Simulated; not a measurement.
# Se4Tl3Nb, PBE: a self-consistent calculation at fixed positions

Program: an electronic-structure code (development build), plane waves with its own PAW datasets. The cell is a known structure type with other elements put in, then strained and with its atoms displaced. It was generated, and needn't be a real material.

## Input

Lengths are in Å, energies in eV and positions fractional. Keys for the starting density, mixing and convergence are left out.

```yaml
crystal:
  lattice:
    - [-3.98118, 4.02844, 3.934463]
    - [4.065113, -3.936403, 3.926358]
    - [3.916013, 3.871237, -3.842426]
  atoms:
    - { symbol: Se, position: [0.359274, 0.360412, 0.358481] }
    - { symbol: Se, position: [0.644142, 0.003481, 0.003907] }
    - { symbol: Se, position: [0.996618, 0.985643, 0.640364] }
    - { symbol: Se, position: [0.995282, 0.637277, 0.996753] }
    - { symbol: Tl, position: [0.991082, 0.492127, 0.507299] }
    - { symbol: Tl, position: [0.496102, 0.004256, 0.500932] }
    - { symbol: Tl, position: [0.506138, 0.49641, 0.009447] }
    - { symbol: Nb, position: [0.00482, 0.996265, 0.002256] }
kpoints:
  mp_grid: { grid: [3, 3, 3], shift: [0.0, 0.5, 0.0] }
magnetization:
  spin_polarized: false
scf:
  occupations: { method: fermi_dirac }
  lower_state_search: "off"
hamiltonian:
  pseudopotentials: { kind: paw }
  xc: pbe
basis:
  ecutwfc: 420
```

## Result

- Free energy: -60765.6817 eV per cell, -7595.7102 eV per atom (its zero depends on the PAW datasets)
- Energy extrapolated to zero smearing: -60765.6816 eV per cell
- Valence electrons: 116
- k-points at the start of the run: 14
- Spin: not polarised

Electrons near each atom are the smooth valence density's integral over a sphere (radii in Å: Se 1.40, Tl 1.40, Nb 1.40). The spheres may overlap, only waves up to 11 Å⁻¹ are summed, and the values aren't ionic charges.

| Atom | Electrons |
|---|---|
| Se 1 | 14.99 |
| Se 2 | 14.96 |
| Se 3 | 15.03 |
| Se 4 | 15.02 |
| Tl 5 | 11.16 |
| Tl 6 | 11.15 |
| Tl 7 | 11.16 |
| Nb 8 | 11.38 |

Long-wave Fourier components of the smooth valence density, as the integral over the cell of the density times exp(-iG·r), in electrons:

| h k l | d, Å | Re | Im |
|---|---|---|---|
| 1 -1 0 | 5.661 | 10.4 | -2.75 |
| 0 1 0 | 5.660 | 9.97 | 0.04 |
| 1 0 0 | 5.637 | 10.5 | 1.34 |
| 0 0 1 | 5.566 | 10.3 | -0.35 |
| 1 0 -1 | 5.540 | 10.5 | -1.25 |
| 0 1 -1 | 5.506 | 11.3 | -0.14 |
| 1 -1 -1 | 3.990 | 1.80 | 1.06 |
| 1 -1 1 | 3.949 | 4.02 | -1.17 |
| 1 1 -1 | 3.929 | 3.53 | 0.95 |
| 1 -2 0 | 3.272 | -5.90 | 26.2 |
| 0 1 1 | 3.262 | -6.74 | 28.1 |
| 2 -1 0 | 3.259 | -5.43 | -29.6 |
| 1 1 0 | 3.259 | -5.59 | 29.3 |
| 2 -1 -1 | 3.251 | -5.85 | -28.7 |

This state isn't known to be the ground state.
